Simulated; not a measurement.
# Y, r2SCAN: a self-consistent calculation at fixed positions

Program: an electronic-structure code (development build), plane waves with its own PAW datasets. The system is an isolated atom, molecule or cluster in a periodic box.

## Input

Lengths are in Å, energies in eV and positions fractional. Keys for the starting density, mixing and convergence are left out.

```yaml
crystal:
  lattice:
    - [10.267622, 0.0, 0.0]
    - [0.0, 9.914744, 0.0]
    - [0.0, 0.0, 9.816125]
  atoms:
    - { symbol: "Y", position: [0.5, 0.5, 0.5], spin: 1.0 }
kpoints:
  mp_grid: { grid: [1, 1, 1], shift: [0.0, 0.0, 0.0] }
magnetization:
  spin_polarized: true
scf:
  occupations: { method: gaussian, width: 0.0185 }
hamiltonian:
  pseudopotentials: { kind: paw }
  xc: r2scan
basis:
  ecutwfc: 500
```

## Result

- Free energy: -3855.6613 eV per cell, -3855.6613 eV per atom (its zero depends on the PAW datasets)
- Energy extrapolated to zero smearing: -3855.6613 eV per cell
- Valence electrons: 11
- k-points at the start of the run: 1
- Spin: collinear
- Total spin moment of the cell: about 1.0 μB

Electrons near each atom are the smooth valence density's integral over a sphere (radii in Å: Y 1.40). The spheres may overlap, only waves up to 11 Å⁻¹ are summed, and the values aren't ionic charges. The spin moments are the program's own, from other spheres that don't overlap.

| Atom | Electrons | Spin moment, μB |
|---|---|---|
| Y 1 | 8.75 | 1.00 |

Long-wave Fourier components of the smooth valence density, as its integral over the cell times exp(-iG·r), in electrons:

| h k l | d, Å | Re | Im |
|---|---|---|---|
| 1 0 0 | 10.268 | -10.0 | 0.00 |
| 0 1 0 | 9.915 | -9.95 | 0.00 |
| 0 0 1 | 9.816 | -9.93 | 0.00 |
| 1 1 0 | 7.132 | 9.16 | 0.00 |
| 1 -1 0 | 7.132 | 9.16 | 0.00 |
| 1 0 1 | 7.095 | 9.15 | 0.00 |
| 1 0 -1 | 7.095 | 9.15 | 0.00 |
| 0 1 1 | 6.976 | 9.06 | 0.00 |
| 0 1 -1 | 6.976 | 9.06 | 0.00 |
| 1 1 1 | 5.770 | -8.41 | 0.00 |
| 1 1 -1 | 5.770 | -8.41 | 0.00 |
| 1 -1 1 | 5.770 | -8.41 | 0.00 |
| 1 -1 -1 | 5.770 | -8.41 | 0.00 |
| 2 0 0 | 5.134 | 8.05 | 0.00 |

This state isn't known to be the ground state.
